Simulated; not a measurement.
# Hg4Rb2, PBEsol: a self-consistent calculation at fixed positions

Program: an electronic-structure code (development build), plane waves with its own PAW datasets. The cell is a known structure type with other elements put in, then strained and with its atoms displaced. It was generated, and needn't be a real material.

## Input

Lengths are in Å, energies in eV and positions fractional. Keys for the starting density, mixing and convergence are left out.

```yaml
crystal:
  lattice:
    - [0.018165, 5.189882, 0.019996]
    - [4.017727, -2.56369, 4.348585]
    - [4.048883, 2.592205, -4.360583]
  atoms:
    - { symbol: Hg, position: [0.362514, 0.308172, 0.087434] }
    - { symbol: Hg, position: [0.364841, 0.890863, 0.669028] }
    - { symbol: Hg, position: [0.694942, 0.114603, 0.259441] }
    - { symbol: Hg, position: [0.612868, 0.745597, 0.911769] }
    - { symbol: Rb, position: [0.892532, 0.670898, 0.291248] }
    - { symbol: Rb, position: [0.003774, 0.300758, 0.74952] }
kpoints:
  mp_grid: { grid: [4, 3, 3], shift: [0.0, 0.0, 0.5] }
magnetization:
  spin_polarized: false
scf:
  occupations: { method: fermi_dirac }
  lower_state_search: "off"
hamiltonian:
  pseudopotentials: { kind: paw }
  xc: pbesol
basis:
  ecutwfc: 420
```

## Result

- Free energy: -61107.0582 eV per cell, -10184.5097 eV per atom (its zero depends on the PAW datasets)
- Energy extrapolated to zero smearing: -61107.0074 eV per cell
- Valence electrons: 98
- k-points at the start of the run: 19
- Spin: not polarised

Electrons near each atom are the smooth valence density's integral over a sphere (radii in Å: Hg 1.40, Rb 1.40). The spheres may overlap, only waves up to 11 Å⁻¹ are summed, and the values aren't ionic charges.

| Atom | Electrons |
|---|---|
| Hg 1 | 18.59 |
| Hg 2 | 18.57 |
| Hg 3 | 18.60 |
| Hg 4 | 18.60 |
| Rb 5 | 7.49 |
| Rb 6 | 7.49 |

Long-wave Fourier components of the smooth valence density, as its integral over the cell times exp(-iG·r), in electrons:

| h k l | d, Å | Re | Im |
|---|---|---|---|
| 0 0 1 | 5.933 | 18.5 | -1.88 |
| 0 1 0 | 5.915 | 14.5 | 0.19 |
| 1 0 0 | 4.476 | -27.7 | 4.94 |
| 1 -1 1 | 4.446 | 19.6 | 3.00 |
| 1 0 1 | 4.378 | 2.49 | -0.81 |
| 0 1 -1 | 4.364 | 13.4 | -7.17 |
| 1 -1 0 | 4.351 | -4.58 | 11.3 |
| 0 1 1 | 4.033 | -34.5 | -2.23 |
| 1 1 0 | 3.099 | -15.3 | -1.97 |
| 1 0 -1 | 3.094 | -25.5 | 4.85 |
| 1 -1 2 | 3.083 | 14.9 | 3.53 |
| 1 -2 1 | 3.069 | 21.4 | 8.27 |
| 1 1 1 | 3.003 | 28.0 | 2.43 |
| 1 0 2 | 2.998 | -32.7 | -2.74 |

This state isn't known to be the ground state.
